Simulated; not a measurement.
# VN2Cl2, HSE06: a self-consistent calculation at fixed positions

Program: an electronic-structure code (development build), plane waves with its own PAW datasets. The cell is a known structure type with other elements put in, at an estimated volume. It was generated, and needn't be a real material.

## Input

Lengths are in Å, energies in eV and positions fractional. Keys for the starting density, mixing and convergence are left out.

```yaml
crystal:
  lattice:
    - [3.913054, 3.96605, 0.0]
    - [3.913054, -3.96605, 0.0]
    - [0.0, 0.0, -3.788921]
  atoms:
    - { symbol: V, position: [0.0, 0.0, 0.0], spin: 2.0 }
    - { symbol: "N", position: [0.25, 0.75, 0.0] }
    - { symbol: "N", position: [0.75, 0.25, 0.0] }
    - { symbol: Cl, position: [0.226, 0.226, 0.5] }
    - { symbol: Cl, position: [0.774, 0.774, 0.5] }
kpoints:
  mp_grid: { grid: [3, 3, 5], shift: [0, 0, 0] }
magnetization:
  spin_polarized: true
scf:
  occupations: { method: fermi_dirac }
hamiltonian:
  pseudopotentials: { kind: paw }
  xc: hse06
basis:
  ecutwfc: 420
```

## Result

- Free energy: -5835.1373 eV per cell, -1167.0275 eV per atom (its zero depends on the PAW datasets)
- Energy extrapolated to zero smearing: -5835.1373 eV per cell
- Valence electrons: 37
- k-points at the start of the run: 12
- Spin: collinear
- Total spin moment of the cell: about -3.0 μB

Electrons near each atom are the smooth valence density's integral over a sphere (radii in Å: V 1.40, N 1.02, Cl 1.28). The spheres may overlap, only waves up to 11 Å⁻¹ are summed, and the values aren't ionic charges. The spin moments are the program's own, from other spheres that don't overlap.

| Atom | Electrons | Spin moment, μB |
|---|---|---|
| V 1 | 12.03 | 1.51 |
| N 2 | 4.26 | -1.77 |
| N 3 | 4.26 | -1.77 |
| Cl 4 | 6.17 | -0.11 |
| Cl 5 | 6.17 | -0.11 |

Long-wave Fourier components of the smooth valence density, as its integral over the cell times exp(-iG·r), in electrons:

| h k l | d, Å | Re | Im |
|---|---|---|---|
| 0 1 0 | 5.571 | 12.6 | 0.00 |
| 1 0 0 | 5.571 | 12.6 | 0.00 |
| 1 -1 0 | 3.966 | 11.2 | 0.00 |
| 1 1 0 | 3.913 | 8.34 | 0.00 |
| 0 0 1 | 3.789 | 7.78 | 0.00 |
| 0 1 1 | 3.133 | 7.31 | 0.00 |
| 0 1 -1 | 3.133 | 7.29 | 0.00 |
| 1 0 1 | 3.133 | 7.29 | 0.00 |
| 1 0 -1 | 3.133 | 7.31 | 0.00 |
| 0 2 0 | 2.785 | -4.09 | 0.00 |
| 2 0 0 | 2.785 | -4.09 | 0.00 |
| 1 -1 1 | 2.740 | -4.32 | 0.00 |
| 1 -1 -1 | 2.740 | -4.28 | 0.00 |
| 1 1 1 | 2.722 | 19.4 | 0.00 |

This state isn't known to be the ground state. A hybrid can settle in a wrong state on a partly filled d or f shell, so these values are doubtful.
